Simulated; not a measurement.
# Se4Lu2, a composed functional: a self-consistent calculation at fixed positions

Program: an electronic-structure code (development build), plane waves with its own PAW datasets. The cell is a known structure type with other elements put in, then strained and with its atoms displaced. It was generated, and needn't be a real material.

## Input

Lengths are in Å, energies in eV and positions fractional. Keys for the starting density, mixing and convergence are left out.

```yaml
crystal:
  lattice:
    - [4.161262, -0.008672, -0.00362]
    - [-0.008672, 4.139841, -0.021716]
    - [-0.007397, -0.044371, 8.414752]
  atoms:
    - { symbol: Se, position: [0.017121, 0.980107, 0.005071] }
    - { symbol: Se, position: [0.50284, 0.48893, 0.998857] }
    - { symbol: Se, position: [0.520785, 0.99548, 0.639562] }
    - { symbol: Se, position: [0.005461, 0.492423, 0.372185] }
    - { symbol: Lu, position: [0.486778, 0.003961, 0.28197] }
    - { symbol: Lu, position: [0.994156, 0.499516, 0.722935] }
kpoints:
  mp_grid: { grid: [4, 4, 2], shift: [0.5, 0.0, 0.5] }
magnetization:
  spin_polarized: false
scf:
  occupations: { method: fermi_dirac, width: 0.0344 }
  lower_state_search: "off"
hamiltonian:
  pseudopotentials: { kind: paw }
  xc: { exchange: { slater: 0.8, rpbe: 0.2 }, correlation: pbe }
basis:
  ecutwfc: 420
```

## Result

- Free energy: -50446.7631 eV per cell, -8407.7939 eV per atom (its zero depends on the PAW datasets)
- Energy extrapolated to zero smearing: -50446.7631 eV per cell
- Valence electrons: 114
- k-points at the start of the run: 16
- Spin: not polarised

Electrons near each atom are the smooth valence density's integral over a sphere (radii in Å: Se 1.40, Lu 1.40). The spheres may overlap, only waves up to 11 Å⁻¹ are summed, and the values aren't ionic charges.

| Atom | Electrons |
|---|---|
| Se 1 | 14.84 |
| Se 2 | 14.84 |
| Se 3 | 14.99 |
| Se 4 | 14.98 |
| Lu 5 | 22.68 |
| Lu 6 | 22.70 |

Long-wave Fourier components of the smooth valence density, as its integral over the cell times exp(-iG·r), in electrons:

| h k l | d, Å | Re | Im |
|---|---|---|---|
| 0 0 1 | 8.414 | 1.36 | 0.51 |
| 0 0 2 | 4.207 | -14.3 | 0.71 |
| 1 0 0 | 4.161 | 0.09 | -0.82 |
| 0 1 0 | 4.140 | -0.07 | -0.11 |
| 1 0 -1 | 3.733 | 3.61 | -20.3 |
| 0 1 -1 | 3.730 | 1.08 | 20.6 |
| 1 0 1 | 3.727 | -4.10 | 17.0 |
| 0 1 1 | 3.699 | -1.03 | -18.6 |
| 0 1 -2 | 2.966 | -2.33 | 10.9 |
| 1 0 -2 | 2.961 | -1.40 | -8.66 |
| 1 0 2 | 2.956 | 3.51 | 7.69 |
| 1 -1 0 | 2.941 | -34.0 | -3.23 |
| 0 1 2 | 2.935 | -0.21 | -8.84 |
| 1 1 0 | 2.929 | -33.7 | 0.03 |

This state isn't known to be the ground state.
